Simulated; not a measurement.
# Y2BaNiO5, r2SCAN: a self-consistent calculation at fixed positions

Program: an electronic-structure code (development build), plane waves with its own PAW datasets. The cell is disordered. It was generated, and needn't be a real material.

## Input

Lengths are in Å, energies in eV and positions fractional. Keys for the starting density, mixing and convergence are left out.

```yaml
crystal:
  lattice:
    - [5.171243, 0.259245, 0.899532]
    - [0.177902, 4.60463, -0.335693]
    - [-0.618663, 0.134538, 5.471706]
  atoms:
    - { symbol: "Y", position: [0.264224, 0.264093, 0.651562] }
    - { symbol: "Y", position: [0.548619, 0.087131, 0.152487] }
    - { symbol: Ba, position: [0.063034, 0.698814, 0.286785] }
    - { symbol: Ni, position: [0.701064, 0.93251, 0.659265] }
    - { symbol: O, position: [0.429338, 0.736758, 0.852113] }
    - { symbol: O, position: [0.984575, 0.199056, 0.156033] }
    - { symbol: O, position: [0.901807, 0.146634, 0.881539] }
    - { symbol: O, position: [0.633723, 0.520385, 0.643911] }
    - { symbol: O, position: [0.1731, 0.986949, 0.957903] }
kpoints:
  mp_grid: { grid: [4, 4, 4], shift: [0.5, 0.0, 0.0] }
magnetization:
  spin_polarized: false
scf:
  occupations: { method: gaussian, width: 0.111 }
  lower_state_search: "off"
hamiltonian:
  pseudopotentials: { kind: paw }
  xc: r2scan
basis:
  ecutwfc: 500
```

## Result

- Free energy: -22360.8485 eV per cell, -2484.5387 eV per atom (its zero depends on the PAW datasets)
- Energy extrapolated to zero smearing: -22360.8371 eV per cell
- Valence electrons: 80
- k-points at the start of the run: 32
- Spin: not polarised

Electrons near each atom are the smooth valence density's integral over a sphere (radii in Å: Y 1.40, Ba 1.40, Ni 1.38, O 0.95). The spheres may overlap, only waves up to 11 Å⁻¹ are summed, and the values aren't ionic charges.

| Atom | Electrons |
|---|---|
| Y 1 | 9.03 |
| Y 2 | 8.99 |
| Ba 3 | 7.61 |
| Ni 4 | 18.02 |
| O 5 | 5.60 |
| O 6 | 5.73 |
| O 7 | 5.74 |
| O 8 | 5.56 |
| O 9 | 5.78 |

Long-wave Fourier components of the smooth valence density, as its integral over the cell times exp(-iG·r), in electrons:

| h k l | d, Å | Re | Im |
|---|---|---|---|
| 0 0 1 | 5.489 | 1.62 | 16.3 |
| 1 0 0 | 5.230 | -3.54 | 7.94 |
| 0 1 0 | 4.600 | 22.8 | -2.31 |
| 1 0 1 | 3.915 | -3.16 | -18.8 |
| 1 0 -1 | 3.669 | 14.1 | 2.53 |
| 0 1 -1 | 3.629 | 10.9 | -10.6 |
| 1 1 0 | 3.596 | -5.38 | 3.07 |
| 0 1 1 | 3.431 | 2.29 | 0.82 |
| 1 -1 0 | 3.328 | 3.89 | 15.9 |
| 1 1 1 | 3.008 | 13.8 | -14.9 |
| 1 1 -1 | 3.008 | 10.4 | -7.93 |
| 1 -1 1 | 2.956 | -21.1 | 11.3 |
| 1 -1 -1 | 2.747 | 6.52 | -13.3 |
| 0 0 2 | 2.745 | -10.9 | -16.9 |

This state isn't known to be the ground state.
